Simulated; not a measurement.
# AuTmSn, a composed functional: a self-consistent calculation at fixed positions

Program: an electronic-structure code (development build), plane waves with its own PAW datasets. The cell is strained, with displaced atoms. It was generated, and needn't be a real material.

## Input

Lengths are in Å, energies in eV and positions fractional. Keys for the starting density, mixing and convergence are left out.

```yaml
crystal:
  lattice:
    - [-0.035273, 3.446047, 3.217688]
    - [3.420624, -0.046552, 3.228967]
    - [3.398208, 3.434911, -0.024136]
  atoms:
    - { symbol: Au, position: [0.251018, 0.247353, 0.278845] }
    - { symbol: Tm, position: [0.483759, 0.496357, 0.46048] }
    - { symbol: Sn, position: [0.030422, 0.969, 0.957974] }
kpoints:
  mp_grid: { grid: [5, 5, 5], shift: [0.0, 0.0, 0.5] }
magnetization:
  spin_polarized: false
scf:
  occupations: { method: fermi_dirac }
  lower_state_search: "off"
hamiltonian:
  pseudopotentials: { kind: paw }
  xc: { exchange: b88, correlation: lda }
basis:
  ecutwfc: 420
```

## Result

- Free energy: -32411.1688 eV per cell, -10803.7229 eV per atom (its zero depends on the PAW datasets)
- Energy extrapolated to zero smearing: -32410.9628 eV per cell
- Valence electrons: 56
- k-points at the start of the run: 63
- Spin: not polarised

Electrons near each atom are the smooth valence density's integral over a sphere (radii in Å: Au 1.40, Tm 1.40, Sn 1.40). The spheres may overlap, only waves up to 11 Å⁻¹ are summed, and the values aren't ionic charges.

| Atom | Electrons |
|---|---|
| Au 1 | 18.09 |
| Tm 2 | 21.00 |
| Sn 3 | 12.37 |

Long-wave Fourier components of the smooth valence density, as its integral over the cell times exp(-iG·r), in electrons:

| h k l | d, Å | Re | Im |
|---|---|---|---|
| 0 1 0 | 3.922 | -7.96 | -12.7 |
| 1 0 0 | 3.904 | -8.20 | -17.9 |
| 0 0 1 | 3.890 | -10.4 | -15.8 |
| 1 1 1 | 3.852 | -4.67 | 9.98 |
| 1 0 1 | 3.463 | 12.2 | 8.98 |
| 0 1 1 | 3.427 | 11.6 | 10.7 |
| 1 1 0 | 3.235 | 12.5 | 1.97 |
| 1 -1 0 | 2.457 | 29.6 | -1.63 |
| 1 1 2 | 2.416 | 25.5 | 8.08 |
| 0 1 -1 | 2.377 | 28.6 | -1.69 |
| 1 0 -1 | 2.357 | 27.9 | -3.19 |
| 2 1 1 | 2.352 | 27.1 | 5.04 |
| 1 2 1 | 2.348 | 26.9 | 6.61 |
| 1 -1 1 | 2.088 | -7.65 | -11.9 |

This state isn't known to be the ground state.
